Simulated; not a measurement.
# Si3La, PBE: a self-consistent calculation at fixed positions

Program: an electronic-structure code (development build), plane waves with its own PAW datasets. The cell is a known structure type with other elements put in, then strained and with its atoms displaced. It was generated, and needn't be a real material.

## Input

Lengths are in Å, energies in eV and positions fractional. Keys for the starting density, mixing and convergence are left out.

```yaml
crystal:
  lattice:
    - [4.326407, 0.086439, 0.055417]
    - [0.086439, 4.241088, 0.14391]
    - [0.055417, 0.14391, 4.142205]
  atoms:
    - { symbol: Si, position: [0.024425, 0.491967, 0.475341] }
    - { symbol: Si, position: [0.492766, 0.978732, 0.497756] }
    - { symbol: Si, position: [0.523439, 0.477512, 0.003056] }
    - { symbol: La, position: [0.998412, 0.971589, 0.007849] }
kpoints:
  mp_grid: { grid: [4, 4, 4], shift: [0.5, 0.0, 0.5] }
magnetization:
  spin_polarized: false
scf:
  occupations: { method: fermi_dirac }
  lower_state_search: "off"
hamiltonian:
  pseudopotentials: { kind: paw }
  xc: pbe
basis:
  ecutwfc: 420
```

## Result

- Free energy: -8157.9001 eV per cell, -2039.4750 eV per atom (its zero depends on the PAW datasets)
- Energy extrapolated to zero smearing: -8157.8713 eV per cell
- Valence electrons: 23
- k-points at the start of the run: 32
- Spin: not polarised

Electrons near each atom are the smooth valence density's integral over a sphere (radii in Å: Si 1.40, La 1.40). The spheres may overlap, only waves up to 11 Å⁻¹ are summed, and the values aren't ionic charges.

| Atom | Electrons |
|---|---|
| Si 1 | 3.20 |
| Si 2 | 3.16 |
| Si 3 | 3.16 |
| La 4 | 8.52 |

Long-wave Fourier components of the smooth valence density, as its integral over the cell times exp(-iG·r), in electrons:

| h k l | d, Å | Re | Im |
|---|---|---|---|
| 1 0 0 | 4.323 | 4.43 | -0.03 |
| 0 1 0 | 4.231 | 4.24 | 1.03 |
| 0 0 1 | 4.134 | 4.28 | -0.71 |
| 1 1 0 | 3.084 | 3.02 | 0.71 |
| 0 1 1 | 3.063 | 3.01 | 0.47 |
| 1 0 1 | 3.024 | 2.99 | 0.08 |
| 1 -1 0 | 2.966 | 2.80 | -0.66 |
| 1 0 -1 | 2.952 | 2.90 | 0.72 |
| 0 1 -1 | 2.861 | 2.63 | 0.47 |
| 1 1 1 | 2.555 | 4.56 | 0.53 |
| 1 -1 -1 | 2.446 | 3.84 | -0.64 |
| 1 1 -1 | 2.397 | 3.50 | 0.54 |
| 1 -1 1 | 2.376 | 3.38 | -0.64 |
| 2 0 0 | 2.161 | 2.23 | -0.08 |

This state isn't known to be the ground state.
